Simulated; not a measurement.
# Cu2O4Cs2, r2SCAN +U: a self-consistent calculation at fixed positions

Program: an electronic-structure code (development build), plane waves with its own PAW datasets. The cell matches entry 1527507 of the Crystallography Open Database, at 1.026 times its volume per atom.

## Input

Lengths are in Å, energies in eV and positions fractional. Keys for the starting density, mixing and convergence are left out.

```yaml
crystal:
  lattice:
    - [2.63279043, 6.14822133, 0.0]
    - [2.63279043, -6.14822133, 0.0]
    - [0.0, 0.0, -5.47741457]
  atoms:
    - { symbol: Cu, position: [0.0, 0.0, 0.75] }
    - { symbol: Cu, position: [0.0, 0.0, 0.25] }
    - { symbol: O, position: [0.103, 0.897, 0.0] }
    - { symbol: O, position: [0.897, 0.103, 0.5] }
    - { symbol: O, position: [0.897, 0.103, 0.0] }
    - { symbol: O, position: [0.103, 0.897, 0.5] }
    - { symbol: Cs, position: [0.319, 0.681, 0.75] }
    - { symbol: Cs, position: [0.681, 0.319, 0.25] }
kpoints:
  mp_grid: { grid: [4, 4, 4], shift: [0.0, 0.0, 0.0] }
magnetization:
  spin_polarized: true
scf:
  occupations: { method: gaussian, width: 0.0499 }
hamiltonian:
  pseudopotentials: { kind: paw }
  xc: r2scan
  hubbard:
    projectors: all-electron-ortho-atomic
    sites: [{ species: Cu, l: d, u_eff: 5.74 }]
basis:
  ecutwfc: 500
```

## Result

- Free energy: -26904.1422 eV per cell, -3363.0178 eV per atom (its zero depends on the PAW datasets)
- Energy extrapolated to zero smearing: -26904.1422 eV per cell
- Valence electrons: 80
- k-points at the start of the run: 21
- Spin: collinear, with every site's spin moment under 0.01 μB

Electrons near each atom are the smooth valence density's integral over a sphere (radii in Å: Cu 1.40, O 0.95, Cs 1.40). The spheres may overlap, only waves up to 11 Å⁻¹ are summed, and the values aren't ionic charges.

| Atom | Electrons |
|---|---|
| Cu 1 | 19.62 |
| Cu 2 | 19.62 |
| O 3 | 5.61 |
| O 4 | 5.61 |
| O 5 | 5.61 |
| O 6 | 5.61 |
| Cs 7 | 6.70 |
| Cs 8 | 6.70 |

Long-wave Fourier components of the smooth valence density, as its integral over the cell times exp(-iG·r), in electrons:

| h k l | d, Å | Re | Im |
|---|---|---|---|
| 1 -1 0 | 6.148 | 32.6 | 0.00 |
| 0 1 0 | 4.840 | 46.4 | 0.00 |
| 1 0 0 | 4.840 | 46.4 | 0.00 |
| 1 -1 1 | 4.090 | -7.40 | 0.00 |
| 1 -1 -1 | 4.090 | 7.40 | 0.00 |
| 0 1 1 | 3.627 | -7.56 | 0.00 |
| 0 1 -1 | 3.627 | 7.56 | 0.00 |
| 1 0 1 | 3.627 | 7.56 | 0.00 |
| 1 0 -1 | 3.627 | -7.56 | 0.00 |
| 1 -2 0 | 3.234 | 29.5 | 0.00 |
| 2 -1 0 | 3.234 | 29.5 | 0.00 |
| 2 -2 0 | 3.074 | 12.3 | 0.00 |
| 1 -2 1 | 2.785 | -1.34 | 0.00 |
| 1 -2 -1 | 2.785 | 1.34 | 0.00 |

This state isn't known to be the ground state.
